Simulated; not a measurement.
# K2F2S2O8, PBE: a self-consistent calculation at fixed positions

Program: an electronic-structure code (development build), plane waves with its own PAW datasets. The cell is a known structure type with other elements put in, then strained and with its atoms displaced. It was generated, and needn't be a real material.

## Input

Lengths are in Å, energies in eV and positions fractional. Keys for the starting density, mixing and convergence are left out.

```yaml
crystal:
  lattice:
    - [5.298979, -0.085938, -0.075044]
    - [-2.723914, 4.832298, 0.00289]
    - [-0.096064, -0.051191, 7.047134]
  atoms:
    - { symbol: K, position: [0.000531, 0.002304, 0.001151] }
    - { symbol: F, position: [0.997751, 0.002409, 0.502291] }
    - { symbol: F, position: [0.668223, 0.334768, 0.682549] }
    - { symbol: K, position: [0.330097, 0.667428, 0.306757] }
    - { symbol: S, position: [0.664875, 0.330194, 0.233032] }
    - { symbol: S, position: [0.33107, 0.663533, 0.767769] }
    - { symbol: O, position: [0.663777, 0.336165, 0.023332] }
    - { symbol: O, position: [0.336595, 0.665743, 0.955001] }
    - { symbol: O, position: [0.187408, 0.812647, 0.708123] }
    - { symbol: O, position: [0.187245, 0.37649, 0.706753] }
    - { symbol: O, position: [0.626032, 0.809715, 0.709334] }
    - { symbol: O, position: [0.810541, 0.200549, 0.312589] }
    - { symbol: O, position: [0.803953, 0.606435, 0.31839] }
    - { symbol: O, position: [0.396937, 0.193132, 0.311621] }
kpoints:
  mp_grid: { grid: [4, 4, 3], shift: [0.5, 0.5, 0.0] }
magnetization:
  spin_polarized: false
scf:
  occupations: { method: fermi_dirac }
  lower_state_search: "off"
hamiltonian:
  pseudopotentials: { kind: paw }
  xc: pbe
basis:
  ecutwfc: 420
```

## Result

- Free energy: -11020.4438 eV per cell, -787.1746 eV per atom (its zero depends on the PAW datasets)
- Energy extrapolated to zero smearing: -11020.1280 eV per cell
- Valence electrons: 92
- k-points at the start of the run: 24
- Spin: not polarised

Electrons near each atom are the smooth valence density's integral over a sphere (radii in Å: K 1.40, F 0.96, S 1.32, O 0.95). The spheres may overlap, only waves up to 11 Å⁻¹ are summed, and the values aren't ionic charges.

| Atom | Electrons |
|---|---|
| K 1 | 7.84 |
| F 2 | 6.39 |
| F 3 | 6.41 |
| K 4 | 7.90 |
| S 5 | 11.50 |
| S 6 | 11.85 |
| O 7 | 5.84 |
| O 8 | 6.17 |
| O 9 | 5.87 |
| O 10 | 5.87 |
| O 11 | 5.90 |
| O 12 | 6.00 |
| O 13 | 5.92 |
| O 14 | 6.07 |

Long-wave Fourier components of the smooth valence density, as its integral over the cell times exp(-iG·r), in electrons:

| h k l | d, Å | Re | Im |
|---|---|---|---|
| 0 0 1 | 7.045 | -3.48 | 0.41 |
| 0 1 0 | 4.787 | -3.34 | -0.52 |
| 1 -1 0 | 4.698 | -3.02 | -0.27 |
| 1 0 0 | 4.572 | -2.78 | 0.48 |
| 0 1 -1 | 3.988 | 6.91 | 0.72 |
| 1 -1 -1 | 3.941 | 6.88 | 0.11 |
| 0 1 1 | 3.932 | -11.9 | 1.50 |
| 1 0 -1 | 3.892 | -12.0 | -1.99 |
| 1 -1 1 | 3.877 | -11.5 | 2.33 |
| 1 0 1 | 3.781 | 5.61 | -0.86 |
| 0 0 2 | 3.522 | -16.3 | 3.66 |
| 0 1 -2 | 2.858 | 15.6 | 0.02 |
| 1 -1 -2 | 2.842 | 15.8 | 0.18 |
| 1 0 -2 | 2.834 | 8.17 | 1.89 |

This state isn't known to be the ground state.
